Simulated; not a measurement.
# Rb2Cl6V2, a composed functional: a self-consistent calculation at fixed positions

Program: an electronic-structure code (development build), plane waves with its own PAW datasets. The cell is strained, with displaced atoms. It was generated, and needn't be a real material.

## Input

Lengths are in Å, energies in eV and positions fractional. Keys for the starting density, mixing and convergence are left out.

```yaml
crystal:
  lattice:
    - [7.208638, 0.066915, -0.029194]
    - [-3.546369, 5.686313, -0.015542]
    - [-0.02478, -0.02954, 6.087228]
  atoms:
    - { symbol: Rb, position: [0.334332, 0.679605, 0.754643] }
    - { symbol: Rb, position: [0.680746, 0.307652, 0.281277] }
    - { symbol: Cl, position: [0.149849, 0.31583, 0.250752] }
    - { symbol: Cl, position: [0.845113, 0.15188, 0.717317] }
    - { symbol: Cl, position: [0.6709, 0.84789, 0.252766] }
    - { symbol: Cl, position: [0.83246, 0.640899, 0.759055] }
    - { symbol: Cl, position: [0.204617, 0.901905, 0.238672] }
    - { symbol: Cl, position: [0.318914, 0.164662, 0.757296] }
    - { symbol: V, position: [0.000992, 0.966991, 0.993135] }
    - { symbol: V, position: [0.975089, 0.00042, 0.473662] }
kpoints:
  mp_grid: { grid: [3, 3, 3], shift: [0.5, 0.5, 0.5] }
magnetization:
  spin_polarized: false
scf:
  occupations: { method: fermi_dirac, width: 0.0877 }
  lower_state_search: "off"
hamiltonian:
  pseudopotentials: { kind: paw }
  xc: { exchange: rpbe, correlation: lyp }
basis:
  ecutwfc: 420
```

## Result

- Free energy: -18901.8616 eV per cell, -1890.1862 eV per atom (its zero depends on the PAW datasets)
- Energy extrapolated to zero smearing: -18901.6646 eV per cell
- Valence electrons: 86
- k-points at the start of the run: 14
- Spin: not polarised

Electrons near each atom are the smooth valence density's integral over a sphere (radii in Å: Rb 1.40, Cl 1.28, V 1.40). The spheres may overlap, only waves up to 11 Å⁻¹ are summed, and the values aren't ionic charges.

| Atom | Electrons |
|---|---|
| Rb 1 | 7.44 |
| Rb 2 | 7.47 |
| Cl 3 | 6.33 |
| Cl 4 | 6.34 |
| Cl 5 | 6.33 |
| Cl 6 | 6.29 |
| Cl 7 | 6.34 |
| Cl 8 | 6.27 |
| V 9 | 12.16 |
| V 10 | 12.30 |

Long-wave Fourier components of the smooth valence density, as its integral over the cell times exp(-iG·r), in electrons:

| h k l | d, Å | Re | Im |
|---|---|---|---|
| 1 0 0 | 6.152 | 22.2 | 1.39 |
| 0 0 1 | 6.087 | -1.35 | -1.39 |
| 1 -1 0 | 6.045 | 20.5 | 0.11 |
| 0 1 0 | 5.719 | 25.2 | -0.46 |
| 1 0 -1 | 4.353 | -1.98 | -3.47 |
| 1 0 1 | 4.301 | 2.43 | -4.68 |
| 1 -1 -1 | 4.292 | 1.36 | -3.97 |
| 1 -1 1 | 4.286 | 0.97 | -5.41 |
| 0 1 -1 | 4.189 | 3.65 | 8.75 |
| 0 1 1 | 4.147 | -3.96 | -0.10 |
| 2 -1 0 | 3.604 | 19.1 | -0.33 |
| 1 1 0 | 3.397 | 18.4 | -0.85 |
| 1 -2 0 | 3.343 | 18.9 | -2.05 |
| 2 -1 -1 | 3.112 | 0.68 | -3.96 |

This state isn't known to be the ground state.
